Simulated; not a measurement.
# Br6S2Ir, r2SCAN with spin-orbit coupling: a self-consistent calculation at fixed positions

Program: an electronic-structure code (development build), plane waves with its own PAW datasets. The cell is a known structure type with other elements put in, then strained and with its atoms displaced. It was generated, and needn't be a real material.

## Input

Lengths are in Å, energies in eV and positions fractional. Keys for the starting density, mixing and convergence are left out.

```yaml
crystal:
  lattice:
    - [4.477465, -0.043091, 0.051194]
    - [-0.620591, 7.030315, -0.005408]
    - [-1.075702, -2.156809, 8.020082]
  atoms:
    - { symbol: Br, position: [0.242066, 0.179696, 0.435235] }
    - { symbol: Br, position: [0.763925, 0.806695, 0.554364] }
    - { symbol: S, position: [0.320598, 0.245, 0.22287] }
    - { symbol: S, position: [0.686375, 0.757507, 0.783351] }
    - { symbol: Br, position: [0.298229, 0.144353, 0.84304] }
    - { symbol: Br, position: [0.702013, 0.86609, 0.165603] }
    - { symbol: Ir, position: [0.991865, 0.005165, 0.00654] }
    - { symbol: Br, position: [0.109993, 0.494476, 0.225149] }
    - { symbol: Br, position: [0.90283, 0.512927, 0.783111] }
kpoints:
  mp_grid: { grid: [4, 3, 3], shift: [0.0, 0.5, 0.5] }
magnetization:
  noncollinear: true
  spin_orbit: true
scf:
  occupations: { method: gaussian, width: 0.0619 }
hamiltonian:
  pseudopotentials: { kind: paw_fr }
  xc: r2scan
basis:
  ecutwfc: 500
```

## Result

- Free energy: -30470.2910 eV per cell, -3385.5879 eV per atom (its zero depends on the PAW datasets)
- Energy extrapolated to zero smearing: -30470.2870 eV per cell
- Valence electrons: 71
- k-points at the start of the run: 19
- Spin: spinor wavefunctions, with every site's spin moment under 0.01 μB

Electrons near each atom are the smooth valence density's integral over a sphere (radii in Å: Br 1.40, S 1.32, Ir 1.40). The spheres may overlap, only waves up to 11 Å⁻¹ are summed, and the values aren't ionic charges.

| Atom | Electrons |
|---|---|
| Br 1 | 6.34 |
| Br 2 | 6.22 |
| S 3 | 5.80 |
| S 4 | 5.68 |
| Br 5 | 6.19 |
| Br 6 | 6.26 |
| Ir 7 | 16.11 |
| Br 8 | 6.25 |
| Br 9 | 6.25 |

Long-wave Fourier components of the smooth valence density, as its integral over the cell times exp(-iG·r), in electrons:

| h k l | d, Å | Re | Im |
|---|---|---|---|
| 0 0 1 | 8.032 | 15.0 | -1.28 |
| 0 1 0 | 6.782 | 15.9 | -0.28 |
| 0 1 -1 | 6.010 | 18.9 | 0.23 |
| 0 1 1 | 4.623 | 6.02 | -1.72 |
| 1 0 0 | 4.410 | 14.9 | 0.43 |
| 1 0 -1 | 4.125 | 19.0 | 0.69 |
| 0 0 2 | 4.016 | 0.42 | 0.23 |
| 1 -1 0 | 3.940 | 24.3 | 0.71 |
| 0 1 -2 | 3.933 | 11.5 | 0.82 |
| 1 0 1 | 3.650 | 3.79 | 0.40 |
| 1 -1 1 | 3.569 | 13.7 | 0.62 |
| 1 1 -1 | 3.542 | 4.28 | 0.86 |
| 1 -1 -1 | 3.506 | 0.88 | 1.68 |
| 1 1 0 | 3.494 | -12.9 | 0.83 |

A later search on this cell and these settings reached a state 15 meV per atom lower, so the state above isn't the ground state.
